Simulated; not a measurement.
# PtF, a composed functional: a self-consistent calculation at fixed positions

Program: an electronic-structure code (development build), plane waves with its own PAW datasets. The cell is a known structure type with other elements put in, at an estimated volume, with no exact symmetry. It was generated, and needn't be a real material.

## Input

Lengths are in Å, energies in eV and positions fractional. Keys for the starting density, mixing and convergence are left out.

```yaml
crystal:
  lattice:
    - [0.00075414, 2.23726291, 2.23098369]
    - [2.24525265, 0.00405963, 2.22767721]
    - [2.24628872, 2.2349935, 0.00302355]
  atoms:
    - { symbol: Pt, position: [0.047475, 0.95063, 0.007199] }
    - { symbol: F, position: [0.467151, 0.462773, 0.581472] }
kpoints:
  mp_grid: { grid: [7, 7, 7], shift: [0.0, 0.0, 0.5] }
magnetization:
  spin_polarized: false
scf:
  occupations: { method: fermi_dirac }
  lower_state_search: "off"
hamiltonian:
  pseudopotentials: { kind: paw }
  xc:
    exchange: { pbe: { weight: 1.0, kappa: 1.042, mu: 0.1163 } }
    correlation: lda
basis:
  ecutwfc: 420
```

## Result

- Free energy: -13252.3321 eV per cell, -6626.1661 eV per atom (its zero depends on the PAW datasets)
- Energy extrapolated to zero smearing: -13252.3054 eV per cell
- Valence electrons: 25
- k-points at the start of the run: 172
- Spin: not polarised

Electrons near each atom are the smooth valence density's integral over a sphere (radii in Å: Pt 1.40, F 0.96). The spheres may overlap, only waves up to 11 Å⁻¹ are summed, and the values aren't ionic charges.

| Atom | Electrons |
|---|---|
| Pt 1 | 17.02 |
| F 2 | 6.78 |

Long-wave Fourier components of the smooth valence density, as its integral over the cell times exp(-iG·r), in electrons:

| h k l | d, Å | Re | Im |
|---|---|---|---|
| 1 1 1 | 2.585 | 4.48 | 0.04 |
| 1 0 0 | 2.583 | 4.15 | -3.72 |
| 0 0 1 | 2.580 | 5.05 | 1.95 |
| 0 1 0 | 2.578 | 4.14 | 1.71 |
| 0 1 1 | 2.245 | 11.7 | 0.86 |
| 1 0 1 | 2.234 | 11.4 | -3.91 |
| 1 1 0 | 2.228 | 11.7 | 1.93 |
| 1 1 2 | 1.584 | 6.38 | -1.91 |
| 1 -1 0 | 1.583 | 6.14 | -2.34 |
| 1 0 -1 | 1.582 | 6.00 | 0.92 |
| 1 2 1 | 1.581 | 6.69 | 1.56 |
| 2 1 1 | 1.580 | 6.58 | -0.89 |
| 0 1 -1 | 1.575 | 5.78 | 3.31 |
| 1 2 2 | 1.353 | 0.26 | 1.30 |

This state isn't known to be the ground state.
